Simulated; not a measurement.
# F12Ag2Sn2, PBE: a self-consistent calculation at fixed positions

Program: an electronic-structure code (development build), plane waves with its own PAW datasets. The cell is a slab in vacuum. It was generated, and needn't be a real material.

## Input

Lengths are in Å, energies in eV and positions fractional. Keys for the starting density, mixing and convergence are left out.

```yaml
crystal:
  lattice:
    - [5.304151, 0.0, 0.0]
    - [0.496855, 6.038595, 0.0]
    - [0.0, 0.0, 24.87804388]
  atoms:
    - { symbol: F, position: [0.74184, 0.807638, 0.38572117] }
    - { symbol: F, position: [0.187279, 0.26886, 0.53310613] }
    - { symbol: F, position: [0.470682, 0.338743, 0.37606986] }
    - { symbol: F, position: [0.948996, 0.773129, 0.5311799] }
    - { symbol: F, position: [0.126564, 0.956029, 0.44112277] }
    - { symbol: F, position: [0.595682, 0.375734, 0.5808806] }
    - { symbol: F, position: [0.546486, 0.640398, 0.47361241] }
    - { symbol: F, position: [0.059198, 0.06396, 0.62393014] }
    - { symbol: F, position: [0.659503, 0.112981, 0.47181816] }
    - { symbol: F, position: [0.14011, 0.528976, 0.62001308] }
    - { symbol: F, position: [0.014573, 0.545694, 0.43557122] }
    - { symbol: F, position: [0.478863, 0.937171, 0.58788951] }
    - { symbol: Ag, position: [0.369538, 0.307954, 0.45845331] }
    - { symbol: Ag, position: [0.802175, 0.711808, 0.60340704] }
    - { symbol: Sn, position: [0.825088, 0.807294, 0.45712725] }
    - { symbol: Sn, position: [0.29203, 0.22428, 0.60184202] }
kpoints:
  mp_grid: { grid: [4, 3, 1], shift: [0.0, 0.5, 0.0] }
magnetization:
  spin_polarized: false
scf:
  occupations: { method: fermi_dirac }
hamiltonian:
  pseudopotentials: { kind: paw }
  xc: pbe
basis:
  ecutwfc: 420
efield:
  axis: 3
  dipole_correction: true
```

## Result

- Free energy: -36921.5325 eV per cell, -2307.5958 eV per atom (its zero depends on the PAW datasets)
- Energy extrapolated to zero smearing: -36921.4086 eV per cell
- Valence electrons: 150
- k-points at the start of the run: 7
- Spin: not polarised

Electrons near each atom are the smooth valence density's integral over a sphere (radii in Å: F 0.96, Ag 1.40, Sn 1.40). The spheres may overlap, only waves up to 11 Å⁻¹ are summed, and the values aren't ionic charges.

| Atom | Electrons |
|---|---|
| F 1 | 6.72 |
| F 2 | 6.82 |
| F 3 | 6.45 |
| F 4 | 6.78 |
| F 5 | 6.71 |
| F 6 | 6.68 |
| F 7 | 6.75 |
| F 8 | 6.84 |
| F 9 | 6.77 |
| F 10 | 6.73 |
| F 11 | 6.72 |
| F 12 | 6.73 |
| Ag 13 | 17.98 |
| Ag 14 | 18.08 |
| Sn 15 | 13.44 |
| Sn 16 | 13.58 |

Long-wave Fourier components of the smooth valence density, as its integral over the cell times exp(-iG·r), in electrons:

| h k l | d, Å | Re | Im |
|---|---|---|---|
| 0 0 1 | 24.878 | -130 | 13.3 |
| 0 0 2 | 12.439 | 80.1 | -17.6 |
| 0 0 3 | 8.293 | -21.0 | 8.58 |
| 0 0 4 | 6.220 | -23.9 | 11.2 |
| 0 1 0 | 6.039 | -3.17 | 1.99 |
| 0 1 1 | 5.868 | 1.83 | -0.67 |
| 0 1 -1 | 5.868 | 3.13 | -2.21 |
| 0 1 2 | 5.432 | -0.14 | -1.08 |
| 0 1 -2 | 5.432 | -1.39 | 0.81 |
| 1 0 0 | 5.286 | -1.84 | 1.74 |
| 1 0 1 | 5.171 | 6.32 | 6.42 |
| 1 0 -1 | 5.171 | -1.57 | -9.44 |
| 0 0 5 | 4.976 | 41.2 | -33.9 |
| 0 1 3 | 4.881 | -0.86 | 2.75 |

This state isn't known to be the ground state.
